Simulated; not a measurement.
# Te3Pb4, r2SCAN: a self-consistent calculation at fixed positions

Program: an electronic-structure code (development build), plane waves with its own PAW datasets. The cell is a crystal's, with a point defect. It was generated, and needn't be a real material.

## Input

Lengths are in Å, energies in eV and positions fractional. Keys for the starting density, mixing and convergence are left out.

```yaml
crystal:
  lattice:
    - [4.46405, 0.024785, 0.019442]
    - [-2.21056, 3.797029, 0.008054]
    - [-2.16388, 1.321797, 14.138804]
  atoms:
    - { symbol: Te, position: [0.709648, 0.194648, 0.156885] }
    - { symbol: Pb, position: [0.263997, 0.764638, 0.838535] }
    - { symbol: Pb, position: [0.135863, 0.862084, 0.442942] }
    - { symbol: Pb, position: [0.792772, 0.050049, 0.551596] }
    - { symbol: Te, position: [0.961039, 0.983002, 0.002249] }
    - { symbol: Pb, position: [0.368577, 0.512314, 0.285798] }
    - { symbol: Te, position: [0.578653, 0.454958, 0.731411] }
kpoints:
  mp_grid: { grid: [5, 5, 2], shift: [0.0, 0.5, 0.5] }
magnetization:
  spin_polarized: false
scf:
  occupations: { method: methfessel_paxton, width: 0.0228 }
  lower_state_search: "off"
hamiltonian:
  pseudopotentials: { kind: paw }
  xc: r2scan
basis:
  ecutwfc: 500
```

## Result

- Free energy: -68667.5988 eV per cell, -9809.6570 eV per atom (its zero depends on the PAW datasets)
- Energy extrapolated to zero smearing: -68667.5987 eV per cell
- Valence electrons: 104
- k-points at the start of the run: 25
- Spin: not polarised

Electrons near each atom are the smooth valence density's integral over a sphere (radii in Å: Te 1.40, Pb 1.40). The spheres may overlap, only waves up to 11 Å⁻¹ are summed, and the values aren't ionic charges.

| Atom | Electrons |
|---|---|
| Te 1 | 13.97 |
| Pb 2 | 11.95 |
| Pb 3 | 12.10 |
| Pb 4 | 12.02 |
| Te 5 | 13.96 |
| Pb 6 | 11.95 |
| Te 7 | 14.13 |

Long-wave Fourier components of the smooth valence density, as its integral over the cell times exp(-iG·r), in electrons:

| h k l | d, Å | Re | Im |
|---|---|---|---|
| 0 0 1 | 14.142 | 0.98 | 0.12 |
| 0 0 2 | 7.071 | -2.52 | 0.04 |
| 0 0 3 | 4.714 | -10.2 | -5.99 |
| 1 0 0 | 3.858 | -0.41 | 4.88 |
| 1 -1 -1 | 3.816 | -10.0 | -2.83 |
| 1 0 -1 | 3.799 | 3.76 | 6.46 |
| 0 1 0 | 3.791 | 10.5 | 1.57 |
| 1 -1 0 | 3.773 | 2.74 | 1.94 |
| 0 1 1 | 3.755 | -6.16 | -7.13 |
| 1 0 1 | 3.650 | 3.05 | -0.71 |
| 1 -1 -2 | 3.601 | -2.18 | 1.05 |
| 0 1 -1 | 3.575 | 11.9 | 0.35 |
| 0 0 4 | 3.535 | 16.5 | -1.48 |
| 1 0 -2 | 3.505 | 1.73 | 1.39 |

This state isn't known to be the ground state.
